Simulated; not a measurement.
# AsRu3B2, PBE: a self-consistent calculation at fixed positions

Program: an electronic-structure code (development build), plane waves with its own PAW datasets. The cell is a known structure type with other elements put in, then strained and with its atoms displaced. It was generated, and needn't be a real material.

## Input

Lengths are in Å, energies in eV and positions fractional. Keys for the starting density, mixing and convergence are left out.

```yaml
crystal:
  lattice:
    - [5.449593, -0.001432, -0.006154]
    - [-2.726036, 4.711431, 0.001576]
    - [-0.003378, -0.000952, 2.978351]
  atoms:
    - { symbol: As, position: [0.998614, 0.007308, 0.975034] }
    - { symbol: Ru, position: [0.523173, 0.000189, 0.490325] }
    - { symbol: Ru, position: [0.490534, 0.498189, 0.475333] }
    - { symbol: Ru, position: [0.012261, 0.505099, 0.489696] }
    - { symbol: B, position: [0.355985, 0.679585, 0.993022] }
    - { symbol: B, position: [0.656226, 0.335498, 0.02178] }
kpoints:
  mp_grid: { grid: [4, 4, 6], shift: [0.0, 0.5, 0.0] }
magnetization:
  spin_polarized: false
scf:
  occupations: { method: fermi_dirac }
  lower_state_search: "off"
hamiltonian:
  pseudopotentials: { kind: paw }
  xc: pbe
basis:
  ecutwfc: 420
```

## Result

- Free energy: -22802.7603 eV per cell, -3800.4601 eV per atom (its zero depends on the PAW datasets)
- Energy extrapolated to zero smearing: -22802.6850 eV per cell
- Valence electrons: 69
- k-points at the start of the run: 48
- Spin: not polarised

Electrons near each atom are the smooth valence density's integral over a sphere (radii in Å: As 1.40, Ru 1.40, B 1.15). The spheres may overlap, only waves up to 11 Å⁻¹ are summed, and the values aren't ionic charges.

| Atom | Electrons |
|---|---|
| As 1 | 13.65 |
| Ru 2 | 15.55 |
| Ru 3 | 15.60 |
| Ru 4 | 15.40 |
| B 5 | 3.33 |
| B 6 | 3.17 |

Long-wave Fourier components of the smooth valence density, as its integral over the cell times exp(-iG·r), in electrons:

| h k l | d, Å | Re | Im |
|---|---|---|---|
| 1 -1 0 | 4.718 | -2.25 | 3.72 |
| 1 0 0 | 4.716 | -2.89 | 0.30 |
| 0 1 0 | 4.711 | -2.51 | -0.21 |
| 0 0 1 | 2.978 | -16.1 | -1.31 |
| 2 -1 0 | 2.725 | 2.49 | -1.86 |
| 1 -2 0 | 2.722 | 2.84 | 1.87 |
| 1 1 0 | 2.720 | 2.90 | 2.31 |
| 1 0 -1 | 2.521 | 15.2 | -2.63 |
| 1 -1 -1 | 2.520 | 15.9 | -2.61 |
| 0 1 -1 | 2.518 | 15.7 | -3.20 |
| 1 -1 1 | 2.517 | 15.6 | -0.26 |
| 0 1 1 | 2.517 | 15.5 | 2.23 |
| 1 0 1 | 2.516 | 15.4 | 2.67 |
| 2 -2 0 | 2.359 | 29.0 | -1.18 |

This state isn't known to be the ground state.
